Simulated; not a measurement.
# PdI, PBEsol with spin-orbit coupling: a self-consistent calculation at fixed positions

Program: an electronic-structure code (development build), plane waves with its own PAW datasets. The cell is a known structure type with other elements put in, at an estimated volume. It was generated, and needn't be a real material.

## Input

Lengths are in Å, energies in eV and positions fractional. Keys for the starting density, mixing and convergence are left out.

```yaml
crystal:
  lattice:
    - [0.0, 3.07589588, 3.07589588]
    - [3.07589588, 0.0, 3.07589588]
    - [3.07589588, 3.07589588, 0.0]
  atoms:
    - { symbol: Pd, position: [0.0, 0.0, 0.0], spin: 1, spin_axis: [0.70711, 0.70711, 0.0] }
    - { symbol: I, position: [0.25, 0.25, 0.25] }
kpoints:
  mp_grid: { grid: [5, 5, 5], shift: [0.0, 0.0, 0.0] }
magnetization:
  noncollinear: true
  spin_orbit: true
scf:
  occupations: { method: fermi_dirac }
hamiltonian:
  pseudopotentials: { kind: paw_fr }
  xc: pbesol
basis:
  ecutwfc: 420
```

## Result

- Free energy: -14343.8532 eV per cell, -7171.9266 eV per atom (its zero depends on the PAW datasets)
- Energy extrapolated to zero smearing: -14343.8228 eV per cell
- Valence electrons: 35
- k-points at the start of the run: 45
- Spin: spinor wavefunctions, with every site's spin moment under 0.01 μB

Electrons near each atom are the smooth valence density's integral over a sphere (radii in Å: Pd 1.40, I 1.40). The spheres may overlap, only waves up to 11 Å⁻¹ are summed, and the values aren't ionic charges.

| Atom | Electrons |
|---|---|
| Pd 1 | 17.26 |
| I 2 | 15.12 |

Long-wave Fourier components of the smooth valence density, as its integral over the cell times exp(-iG·r), in electrons:

| h k l | d, Å | Re | Im |
|---|---|---|---|
| 0 0 1 | 3.552 | 13.1 | -11.4 |
| 0 1 0 | 3.552 | 13.1 | -11.4 |
| 1 0 0 | 3.552 | 13.1 | -11.4 |
| 1 1 1 | 3.552 | 13.1 | 11.4 |
| 0 1 1 | 3.076 | 1.59 | 0.00 |
| 1 0 1 | 3.076 | 1.59 | 0.00 |
| 1 1 0 | 3.076 | 1.59 | 0.00 |
| 1 2 1 | 2.175 | 15.6 | 0.00 |
| 2 1 1 | 2.175 | 15.6 | 0.00 |
| 0 1 -1 | 2.175 | 15.6 | 0.00 |
| 1 0 -1 | 2.175 | 15.6 | 0.00 |
| 1 1 2 | 2.175 | 15.6 | 0.00 |
| 1 -1 0 | 2.175 | 15.6 | 0.00 |
| 0 1 2 | 1.855 | 6.56 | 5.83 |

This state isn't known to be the ground state.
